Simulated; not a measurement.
# Yb2Co4, PBE: a self-consistent calculation at fixed positions

Program: an electronic-structure code (development build), plane waves with its own PAW datasets. The cell is disordered. It was generated, and needn't be a real material.

## Input

Lengths are in Å, energies in eV and positions fractional. Keys for the starting density, mixing and convergence are left out.

```yaml
crystal:
  lattice:
    - [4.499651, 0.149255, -0.181241]
    - [-0.129126, 4.565346, 0.510226]
    - [-0.542506, -0.153757, 4.663003]
  atoms:
    - { symbol: Yb, position: [0.826227, 0.702398, 0.677201] }
    - { symbol: Yb, position: [0.175774, 0.18158, 0.955599] }
    - { symbol: Co, position: [0.278922, 0.787739, 0.396001] }
    - { symbol: Co, position: [0.449081, 0.288931, 0.513098] }
    - { symbol: Co, position: [0.584324, 0.565073, 0.1361] }
    - { symbol: Co, position: [0.721089, 0.071417, 0.221223] }
kpoints:
  mp_grid: { grid: [4, 4, 4], shift: [0.0, 0.0, 0.0] }
magnetization:
  spin_polarized: false
scf:
  occupations: { method: fermi_dirac }
  lower_state_search: "off"
hamiltonian:
  pseudopotentials: { kind: paw }
  xc: pbe
basis:
  ecutwfc: 420
```

## Result

- Free energy: -48091.1788 eV per cell, -8015.1965 eV per atom (its zero depends on the PAW datasets)
- Energy extrapolated to zero smearing: -48090.9019 eV per cell
- Valence electrons: 116
- k-points at the start of the run: 36
- Spin: not polarised

Electrons near each atom are the smooth valence density's integral over a sphere (radii in Å: Yb 1.40, Co 1.39). The spheres may overlap, only waves up to 11 Å⁻¹ are summed, and the values aren't ionic charges.

| Atom | Electrons |
|---|---|
| Yb 1 | 22.43 |
| Yb 2 | 22.40 |
| Co 3 | 16.82 |
| Co 4 | 16.91 |
| Co 5 | 16.94 |
| Co 6 | 16.89 |

Long-wave Fourier components of the smooth valence density, as the integral over the cell of the density times exp(-iG·r), in electrons:

| h k l | d, Å | Re | Im |
|---|---|---|---|
| 0 0 1 | 4.624 | -3.82 | -10.2 |
| 0 1 0 | 4.580 | 2.08 | 0.41 |
| 1 0 0 | 4.450 | -14.0 | 2.70 |
| 1 0 -1 | 3.492 | 10.0 | -21.8 |
| 0 1 1 | 3.396 | 0.78 | -25.1 |
| 1 1 0 | 3.213 | -5.37 | -0.53 |
| 1 -1 0 | 3.171 | 28.2 | -14.0 |
| 0 1 -1 | 3.128 | 7.21 | -9.84 |
| 1 0 1 | 2.981 | 10.6 | 19.2 |
| 1 -1 -1 | 2.848 | 1.22 | -3.30 |
| 1 1 -1 | 2.710 | -6.07 | 6.32 |
| 1 1 1 | 2.572 | -4.00 | -54.2 |
| 1 -1 1 | 2.431 | 35.1 | 33.7 |
| 0 0 2 | 2.312 | 5.10 | -9.35 |

This state isn't known to be the ground state. Spin polarisation was switched off, and a magnetic state may lie much lower.
